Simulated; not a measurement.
# Rb2H4Er, r2SCAN: a self-consistent calculation at fixed positions

Program: an electronic-structure code (development build), plane waves with its own PAW datasets. The cell is a known structure type with other elements put in, at an estimated volume. It was generated, and needn't be a real material.

## Input

Lengths are in Å, energies in eV and positions fractional. Keys for the starting density, mixing and convergence are left out.

```yaml
crystal:
  lattice:
    - [0.0, 4.45246558, 0.0]
    - [4.45246558, 0.0, 0.0]
    - [2.22623279, 2.22623279, -7.34029233]
  atoms:
    - { symbol: Rb, position: [0.3496, 0.3496, 0.3008] }
    - { symbol: Rb, position: [0.6504, 0.6504, 0.6992] }
    - { symbol: H, position: [0.1548, 0.1548, 0.6904] }
    - { symbol: H, position: [0.8452, 0.8452, 0.3096] }
    - { symbol: Er, position: [0.0, 0.0, 0.0] }
    - { symbol: H, position: [0.5, 0.0, 0.0] }
    - { symbol: H, position: [0.0, 0.5, 0.0] }
kpoints:
  mp_grid: { grid: [4, 4, 3], shift: [0.0, 0.0, 0.5] }
magnetization:
  spin_polarized: true
scf:
  occupations: { method: methfessel_paxton, width: 0.0535 }
hamiltonian:
  pseudopotentials: { kind: paw }
  xc: r2scan
basis:
  ecutwfc: 500
```

## Result

- Free energy: -18721.7059 eV per cell, -2674.5294 eV per atom (its zero depends on the PAW datasets)
- Energy extrapolated to zero smearing: -18721.7050 eV per cell
- Valence electrons: 44
- k-points at the start of the run: 17
- Spin: collinear
- Total spin moment of the cell: about 2.5 μB

Electrons near each atom are the smooth valence density's integral over a sphere (radii in Å: Rb 1.40, H 0.66, Er 1.40). The spheres may overlap, only waves up to 11 Å⁻¹ are summed, and the values aren't ionic charges. The spin moments are the program's own, from other spheres that don't overlap.

| Atom | Electrons | Spin moment, μB |
|---|---|---|
| Rb 1 | 7.47 | 0.00 |
| Rb 2 | 7.47 | 0.00 |
| H 3 | 0.63 | 0.00 |
| H 4 | 0.63 | 0.00 |
| Er 5 | 19.84 | 2.56 |
| H 6 | 0.67 | -0.01 |
| H 7 | 0.67 | -0.01 |

Long-wave Fourier components of the smooth valence density, as its integral over the cell times exp(-iG·r), in electrons:

| h k l | d, Å | Re | Im |
|---|---|---|---|
| 0 0 1 | 7.340 | 16.6 | 0.00 |
| 0 1 0 | 4.261 | 11.5 | 0.00 |
| 0 1 1 | 4.261 | 11.5 | 0.00 |
| 1 0 0 | 4.261 | 11.5 | 0.00 |
| 1 0 1 | 4.261 | 11.5 | 0.00 |
| 0 0 2 | 3.670 | 8.27 | 0.00 |
| 0 1 2 | 3.293 | 22.4 | 0.00 |
| 0 1 -1 | 3.293 | 22.4 | 0.00 |
| 1 0 2 | 3.293 | 22.4 | 0.00 |
| 1 0 -1 | 3.293 | 22.4 | 0.00 |
| 1 1 1 | 3.148 | 23.8 | 0.00 |
| 1 -1 0 | 3.148 | 23.8 | 0.00 |
| 1 1 0 | 2.893 | 9.44 | 0.00 |
| 1 1 2 | 2.893 | 9.45 | 0.00 |

This state isn't known to be the ground state. An open f shell has many self-consistent states, and a run often ends in a higher one.
